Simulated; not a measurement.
# TmClO4Au2, PBE +U: a self-consistent calculation at fixed positions

Program: an electronic-structure code (development build), plane waves with its own PAW datasets. The cell is a known structure type with other elements put in, at an estimated volume. It was generated, and needn't be a real material.

## Input

Lengths are in Å, energies in eV and positions fractional. Keys for the starting density, mixing and convergence are left out.

```yaml
crystal:
  lattice:
    - [3.60432318, 0.0, 0.0]
    - [0.0, 3.60432318, 0.0]
    - [0.0, 0.0, 8.31954147]
  symmetry: { detect: false, time_reversal: true }
  atoms:
    - { symbol: Tm, position: [0.0, 0.0, 0.0], spin: 2.0 }
    - { symbol: Cl, position: [0.0, 0.0, 0.5] }
    - { symbol: O, position: [0.5, 0.0, 0.847] }
    - { symbol: O, position: [0.0, 0.5, 0.847] }
    - { symbol: O, position: [0.5, 0.0, 0.153] }
    - { symbol: O, position: [0.0, 0.5, 0.153] }
    - { symbol: Au, position: [0.5, 0.5, 0.7191] }
    - { symbol: Au, position: [0.5, 0.5, 0.2809] }
kpoints:
  mp_grid: { grid: [5, 5, 2], shift: [0.0, 0.0, 0.0] }
magnetization:
  spin_polarized: true
scf:
  occupations: { method: fermi_dirac }
  lower_state_search: standard
hamiltonian:
  pseudopotentials: { kind: paw }
  xc: pbe
  hubbard:
    projectors: all-electron-atomic
    sites: [{ species: Tm, l: f, u_eff: 7.23 }]
basis:
  ecutwfc: 420
```

## Result

- Free energy: -42553.0403 eV per cell, -5319.1300 eV per atom (its zero depends on the PAW datasets)
- Energy extrapolated to zero smearing: -42552.9730 eV per cell
- Valence electrons: 92
- k-points at the start of the run: 26
- Spin: collinear
- Total spin moment of the cell: about 2.0 μB

Electrons near each atom are the smooth valence density's integral over a sphere (radii in Å: Tm 1.40, Cl 1.28, O 0.95, Au 1.40). The spheres may overlap, only waves up to 11 Å⁻¹ are summed, and the values aren't ionic charges. The spin moments are the program's own, from other spheres that don't overlap.

| Atom | Electrons | Spin moment, μB |
|---|---|---|
| Tm 1 | 21.26 | 1.97 |
| Cl 2 | 6.11 | 0.00 |
| O 3 | 5.70 | 0.00 |
| O 4 | 5.70 | 0.01 |
| O 5 | 5.70 | 0.00 |
| O 6 | 5.70 | 0.01 |
| Au 7 | 17.83 | 0.01 |
| Au 8 | 17.83 | 0.01 |

Eigenvalues of the Hubbard occupation matrices (spin up; spin down):

- Tm 1 4f: 1.00 1.00 1.00 1.00 1.00 1.00 1.00; 0.01 0.04 1.00 1.00 1.00 1.00 1.00

Long-wave Fourier components of the smooth valence density, as its integral over the cell times exp(-iG·r), in electrons:

| h k l | d, Å | Re | Im |
|---|---|---|---|
| 0 0 1 | 8.319 | 21.5 | 0.00 |
| 0 0 2 | 4.160 | -10.6 | 0.00 |
| 0 1 0 | 3.604 | -4.89 | 0.00 |
| 1 0 0 | 3.604 | -4.89 | 0.00 |
| 0 1 1 | 3.307 | 17.4 | 0.00 |
| 0 1 -1 | 3.307 | 17.4 | 0.00 |
| 1 0 1 | 3.307 | 17.5 | 0.00 |
| 1 0 -1 | 3.307 | 17.5 | 0.00 |
| 0 0 3 | 2.773 | 7.34 | 0.00 |
| 0 1 2 | 2.724 | 37.4 | 0.00 |
| 0 1 -2 | 2.724 | 37.4 | 0.00 |
| 1 0 2 | 2.724 | 37.4 | 0.00 |
| 1 0 -2 | 2.724 | 37.4 | 0.00 |
| 1 1 0 | 2.549 | 20.8 | 0.00 |

This state isn't known to be the ground state. An open f shell has many self-consistent states, and a run often ends in a higher one.
